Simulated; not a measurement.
# ScGa3, HSE06: a self-consistent calculation at fixed positions

Program: an electronic-structure code (development build), plane waves with its own PAW datasets. The cell is a known structure type with other elements put in, at an estimated volume. It was generated, and needn't be a real material.

## Input

Lengths are in Å, energies in eV and positions fractional. Keys for the starting density, mixing and convergence are left out.

```yaml
crystal:
  lattice:
    - [0.0, 3.874971, 0.0]
    - [3.874971, 0.0, 0.0]
    - [1.937486, 1.937486, -4.442538]
  atoms:
    - { symbol: Sc, position: [0.0, 0.0, 0.0] }
    - { symbol: Ga, position: [0.75, 0.25, 0.5] }
    - { symbol: Ga, position: [0.25, 0.75, 0.5] }
    - { symbol: Ga, position: [0.5, 0.5, 0.0] }
kpoints:
  mp_grid: { grid: [3, 3, 3], shift: [0, 0, 0] }
magnetization:
  spin_polarized: false
scf:
  occupations: { method: methfessel_paxton, width: 0.1427 }
hamiltonian:
  pseudopotentials: { kind: paw }
  xc: hse06
basis:
  ecutwfc: 420
```

## Result

The hybrid ran on the mesh above. Its free energy and density were then corrected to a 5×5×4 mesh, by adding the change that a PBE run showed between the two meshes.

- Free energy: -13488.0276 eV per cell, -3372.0069 eV per atom (its zero depends on the PAW datasets)
- Valence electrons: 50
- k-points at the start of the run: 6
- Spin: not polarised

Electrons near each atom are the smooth valence density's integral over a sphere (radii in Å: Sc 1.40, Ga 1.40). The spheres may overlap, only waves up to 11 Å⁻¹ are summed, and the values aren't ionic charges.

| Atom | Electrons |
|---|---|
| Sc 1 | 9.66 |
| Ga 2 | 12.08 |
| Ga 3 | 12.08 |
| Ga 4 | 12.12 |

Long-wave Fourier components of the smooth valence density, as the integral over the cell of the density times exp(-iG·r), in electrons:

| h k l | d, Å | Re | Im |
|---|---|---|---|
| 0 0 1 | 4.442 | -2.52 | 0.00 |
| 0 1 0 | 3.552 | -2.71 | 0.00 |
| 0 1 1 | 3.552 | -2.70 | 0.00 |
| 1 0 0 | 3.552 | -2.71 | 0.00 |
| 1 0 1 | 3.552 | -2.70 | 0.00 |
| 1 1 1 | 2.740 | -2.90 | 0.00 |
| 1 -1 0 | 2.740 | -2.91 | 0.00 |
| 0 1 2 | 2.353 | -2.88 | 0.00 |
| 0 1 -1 | 2.353 | -2.88 | 0.00 |
| 1 0 2 | 2.353 | -2.88 | 0.00 |
| 1 0 -1 | 2.353 | -2.88 | 0.00 |
| 1 1 2 | 2.332 | 28.1 | 0.00 |
| 1 -1 1 | 2.332 | 28.1 | 0.00 |
| 1 -1 -1 | 2.332 | 28.1 | 0.00 |

This state isn't known to be the ground state.
